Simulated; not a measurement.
# Cd2DySi2, PBE: a self-consistent calculation at fixed positions

Program: an electronic-structure code (development build), plane waves with its own PAW datasets. The cell is a known structure type with other elements put in, then strained and with its atoms displaced. It was generated, and needn't be a real material.

## Input

Lengths are in Å, energies in eV and positions fractional. Keys for the starting density, mixing and convergence are left out.

```yaml
crystal:
  lattice:
    - [0.003624, 4.391372, 0.01087]
    - [4.39151, 0.003624, -0.09996]
    - [2.330813, 2.183008, -5.794198]
  atoms:
    - { symbol: Cd, position: [0.742522, 0.269833, 0.499468] }
    - { symbol: Cd, position: [0.259397, 0.73561, 0.485611] }
    - { symbol: Dy, position: [0.999232, 0.00749, 0.008152] }
    - { symbol: Si, position: [0.376132, 0.395477, 0.240668] }
    - { symbol: Si, position: [0.635577, 0.634371, 0.726952] }
kpoints:
  mp_grid: { grid: [5, 5, 3], shift: [0.5, 0.0, 0.0] }
magnetization:
  spin_polarized: false
scf:
  occupations: { method: fermi_dirac }
  lower_state_search: "off"
hamiltonian:
  pseudopotentials: { kind: paw }
  xc: pbe
basis:
  ecutwfc: 420
```

## Result

- Free energy: -28382.4529 eV per cell, -5676.4906 eV per atom (its zero depends on the PAW datasets)
- Energy extrapolated to zero smearing: -28382.0445 eV per cell
- Valence electrons: 68
- k-points at the start of the run: 38
- Spin: not polarised

Electrons near each atom are the smooth valence density's integral over a sphere (radii in Å: Cd 1.40, Dy 1.40, Si 1.40). The spheres may overlap, only waves up to 11 Å⁻¹ are summed, and the values aren't ionic charges.

| Atom | Electrons |
|---|---|
| Cd 1 | 18.98 |
| Cd 2 | 18.98 |
| Dy 3 | 17.79 |
| Si 4 | 3.25 |
| Si 5 | 3.29 |

Long-wave Fourier components of the smooth valence density, as its integral over the cell times exp(-iG·r), in electrons:

| h k l | d, Å | Re | Im |
|---|---|---|---|
| 0 0 1 | 5.745 | -18.4 | -2.57 |
| 0 1 1 | 4.163 | 17.2 | -1.39 |
| 1 0 0 | 4.109 | 10.6 | 0.19 |
| 1 0 1 | 4.095 | 12.5 | -0.89 |
| 0 1 0 | 4.038 | 8.67 | -0.37 |
| 1 1 1 | 3.107 | -12.2 | -1.93 |
| 1 -1 0 | 3.101 | -11.9 | 0.51 |
| 0 1 2 | 2.954 | 8.94 | -2.10 |
| 1 0 -1 | 2.894 | 16.3 | 0.36 |
| 1 0 2 | 2.879 | 14.6 | -0.90 |
| 0 0 2 | 2.873 | 36.2 | 0.75 |
| 0 1 -1 | 2.822 | 15.0 | -0.29 |
| 1 -1 -1 | 2.771 | 36.6 | 0.35 |
| 1 1 2 | 2.767 | 36.7 | 0.04 |

This state isn't known to be the ground state.
